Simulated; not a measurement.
# FeSnAg2S4, revPBE: a self-consistent calculation at fixed positions

Program: an electronic-structure code (development build), plane waves with its own PAW datasets. The cell matches entry 1008963 of the Crystallography Open Database, at 0.990 times its volume per atom.

## Input

Lengths are in Å, energies in eV and positions fractional. Keys for the starting density, mixing and convergence are left out.

```yaml
crystal:
  lattice:
    - [0.0, 5.721482, 0.0]
    - [5.721482, 0.0, 0.0]
    - [2.860741, 2.860741, -5.462321]
  atoms:
    - { symbol: Fe, position: [0.0, 0.0, 0.0] }
    - { symbol: Sn, position: [0.5, 0.5, 0.0] }
    - { symbol: Ag, position: [0.25, 0.75, 0.5] }
    - { symbol: Ag, position: [0.75, 0.25, 0.5] }
    - { symbol: S, position: [0.377, 0.377, 0.736] }
    - { symbol: S, position: [0.623, 0.113, 0.264] }
    - { symbol: S, position: [0.887, 0.887, 0.736] }
    - { symbol: S, position: [0.113, 0.623, 0.264] }
kpoints:
  mp_grid: { grid: [4, 4, 4], shift: [0.0, 0.0, 0.0] }
magnetization:
  spin_polarized: false
scf:
  occupations: { method: fermi_dirac }
  lower_state_search: "off"
hamiltonian:
  pseudopotentials: { kind: paw }
  xc: revpbe
basis:
  ecutwfc: 420
```

## Result

- Free energy: -29324.5805 eV per cell, -3665.5726 eV per atom (its zero depends on the PAW datasets)
- Energy extrapolated to zero smearing: -29324.4165 eV per cell
- Valence electrons: 92
- k-points at the start of the run: 13
- Spin: not polarised

Electrons near each atom are the smooth valence density's integral over a sphere (radii in Å: Fe 1.40, Sn 1.40, Ag 1.40, S 1.32). The spheres may overlap, only waves up to 11 Å⁻¹ are summed, and the values aren't ionic charges.

| Atom | Electrons |
|---|---|
| Fe 1 | 15.27 |
| Sn 2 | 12.22 |
| Ag 3 | 18.29 |
| Ag 4 | 18.29 |
| S 5 | 5.41 |
| S 6 | 5.41 |
| S 7 | 5.41 |
| S 8 | 5.41 |

Long-wave Fourier components of the smooth valence density, as its integral over the cell times exp(-iG·r), in electrons:

| h k l | d, Å | Re | Im |
|---|---|---|---|
| 0 0 1 | 5.462 | -9.12 | 0.00 |
| 0 1 0 | 5.069 | 3.28 | 0.00 |
| 0 1 1 | 5.069 | 3.28 | 0.00 |
| 1 0 0 | 5.069 | 3.28 | 0.00 |
| 1 0 1 | 5.069 | 3.28 | 0.00 |
| 1 1 1 | 4.046 | -6.99 | 0.00 |
| 1 -1 0 | 4.046 | -6.99 | 0.00 |
| 1 1 0 | 3.251 | 47.1 | 11.9 |
| 1 1 2 | 3.251 | 47.1 | -11.9 |
| 1 -1 1 | 3.251 | 47.1 | 11.9 |
| 1 -1 -1 | 3.251 | 47.1 | -11.9 |
| 0 1 2 | 3.072 | 3.05 | 0.00 |
| 0 1 -1 | 3.072 | 3.05 | 0.00 |
| 1 0 2 | 3.072 | 3.05 | 0.00 |

This state isn't known to be the ground state.
